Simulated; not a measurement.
# ErGe6Fe6, a composed functional: a self-consistent calculation at fixed positions

Program: an electronic-structure code (development build), plane waves with its own PAW datasets. The cell is a known structure type with other elements put in, at an estimated volume. It was generated, and needn't be a real material.

## Input

Lengths are in Å, energies in eV and positions fractional. Keys for the starting density, mixing and convergence are left out.

```yaml
crystal:
  lattice:
    - [2.520758, 4.366077, 0.0]
    - [-2.520758, 4.366077, 0.0]
    - [0.0, 0.0, 8.078888]
  atoms:
    - { symbol: Er, position: [0.0, 0.0, 0.0] }
    - { symbol: Ge, position: [0.3333, 0.3334, 0.5] }
    - { symbol: Ge, position: [0.6666, 0.6667, 0.5] }
    - { symbol: Ge, position: [0.3333, 0.3334, 0.0] }
    - { symbol: Ge, position: [0.6666, 0.6667, 0.0] }
    - { symbol: Ge, position: [0.0, 0.0, 0.345] }
    - { symbol: Ge, position: [0.0, 0.0, 0.655] }
    - { symbol: Fe, position: [0.5, 0.5, 0.2489] }
    - { symbol: Fe, position: [0.5, 0.0, 0.2489] }
    - { symbol: Fe, position: [0.0, 0.5, 0.2489] }
    - { symbol: Fe, position: [0.0, 0.5, 0.7511] }
    - { symbol: Fe, position: [0.5, 0.0, 0.7511] }
    - { symbol: Fe, position: [0.5, 0.5, 0.7511] }
kpoints:
  mp_grid: { grid: [4, 4, 3], shift: [0.0, 0.0, 0.5] }
magnetization:
  spin_polarized: false
scf:
  occupations: { method: cold, width: 0.2411 }
  lower_state_search: "off"
hamiltonian:
  pseudopotentials: { kind: paw }
  xc:
    exchange: { pbe: { weight: 1.0, kappa: 0.501, mu: 0.1781 } }
    correlation: lyp
basis:
  ecutwfc: 420
```

## Result

- Free energy: -64411.1008 eV per cell, -4954.7001 eV per atom (its zero depends on the PAW datasets)
- Energy extrapolated to zero smearing: -64411.1058 eV per cell
- Valence electrons: 202
- k-points at the start of the run: 14
- Spin: not polarised

Electrons near each atom are the smooth valence density's integral over a sphere (radii in Å: Er 1.40, Ge 1.40, Fe 1.40). The spheres may overlap, only waves up to 11 Å⁻¹ are summed, and the values aren't ionic charges.

| Atom | Electrons |
|---|---|
| Er 1 | 20.20 |
| Ge 2 | 13.28 |
| Ge 3 | 13.28 |
| Ge 4 | 13.40 |
| Ge 5 | 13.40 |
| Ge 6 | 13.18 |
| Ge 7 | 13.18 |
| Fe 8 | 16.16 |
| Fe 9 | 16.16 |
| Fe 10 | 16.16 |
| Fe 11 | 16.16 |
| Fe 12 | 16.16 |
| Fe 13 | 16.16 |

Long-wave Fourier components of the smooth valence density, as its integral over the cell times exp(-iG·r), in electrons:

| h k l | d, Å | Re | Im |
|---|---|---|---|
| 0 0 1 | 8.079 | 6.39 | 0.00 |
| 0 1 0 | 4.366 | -9.38 | 0.01 |
| 1 0 0 | 4.366 | -9.38 | -0.01 |
| 1 1 0 | 4.366 | -9.37 | 0.00 |
| 0 0 2 | 4.039 | -25.7 | 0.00 |
| 0 1 1 | 3.841 | 4.22 | 0.00 |
| 0 1 -1 | 3.841 | 4.22 | 0.00 |
| 1 0 1 | 3.841 | 4.22 | 0.00 |
| 1 0 -1 | 3.841 | 4.22 | 0.00 |
| 1 1 1 | 3.841 | 4.22 | 0.00 |
| 1 1 -1 | 3.841 | 4.22 | 0.00 |
| 0 1 2 | 2.965 | 11.0 | 0.01 |
| 0 1 -2 | 2.965 | 11.0 | 0.01 |
| 1 0 2 | 2.965 | 11.0 | -0.01 |

This state isn't known to be the ground state.
